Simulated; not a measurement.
# Sc2Si4, ωPBEh: a self-consistent calculation at fixed positions

Program: an electronic-structure code (development build), plane waves with its own PAW datasets. The cell is strained, with displaced atoms. It was generated, and needn't be a real material.

## Input

Lengths are in Å, energies in eV and positions fractional. Keys for the starting density, mixing and convergence are left out.

```yaml
crystal:
  lattice:
    - [1.766596, 3.235335, -4.093225]
    - [-1.904366, 3.243374, -0.058563]
    - [1.916903, 3.179109, 4.11825]
  atoms:
    - { symbol: Sc, position: [0.035134, 0.022607, 0.975173] }
    - { symbol: Sc, position: [0.446617, 0.052271, 0.4925] }
    - { symbol: Si, position: [0.390694, 0.322775, 0.923269] }
    - { symbol: Si, position: [0.888125, 0.297624, 0.413274] }
    - { symbol: Si, position: [0.079863, 0.584235, 0.63644] }
    - { symbol: Si, position: [0.583318, 0.68587, 0.075497] }
kpoints:
  mp_grid: { grid: [2, 4, 2], shift: [0, 0, 0] }
magnetization:
  spin_polarized: false
scf:
  occupations: { method: fermi_dirac, width: 0.0177 }
hamiltonian:
  pseudopotentials: { kind: paw }
  xc: wpbeh
basis:
  ecutwfc: 420
```

## Result

The hybrid ran on the mesh above. Its free energy and density were then corrected to a 4×6×4 mesh, by adding the change that a PBE run showed between the two meshes.

- Free energy: -6820.2887 eV per cell, -1136.7148 eV per atom (its zero depends on the PAW datasets)
- Valence electrons: 38
- k-points at the start of the run: 12
- Spin: not polarised

Electrons near each atom are the smooth valence density's integral over a sphere (radii in Å: Sc 1.40, Si 1.40). The spheres may overlap, only waves up to 11 Å⁻¹ are summed, and the values aren't ionic charges.

| Atom | Electrons |
|---|---|
| Sc 1 | 9.70 |
| Sc 2 | 9.49 |
| Si 3 | 4.35 |
| Si 4 | 3.88 |
| Si 5 | 4.21 |
| Si 6 | 4.06 |

Long-wave Fourier components of the smooth valence density, as its integral over the cell times exp(-iG·r), in electrons:

| h k l | d, Å | Re | Im |
|---|---|---|---|
| 0 0 1 | 5.121 | 0.64 | 1.65 |
| 1 0 0 | 4.997 | 0.31 | -4.79 |
| 1 0 -1 | 4.103 | 6.73 | -2.08 |
| 1 1 0 | 3.458 | -1.25 | -2.72 |
| 0 1 1 | 3.379 | 0.42 | 1.99 |
| 0 1 0 | 3.265 | 10.2 | -3.83 |
| 1 1 1 | 3.225 | 9.96 | -1.68 |
| 1 0 1 | 3.211 | 10.9 | 1.99 |
| 1 1 -1 | 2.605 | 11.4 | -2.38 |
| 0 0 2 | 2.560 | 11.3 | 2.19 |
| 2 1 0 | 2.552 | 11.0 | -0.72 |
| 1 0 -2 | 2.540 | -1.04 | -3.85 |
| 0 1 2 | 2.519 | 11.8 | -0.27 |
| 1 -1 -1 | 2.507 | 10.6 | 1.78 |

This state isn't known to be the ground state.
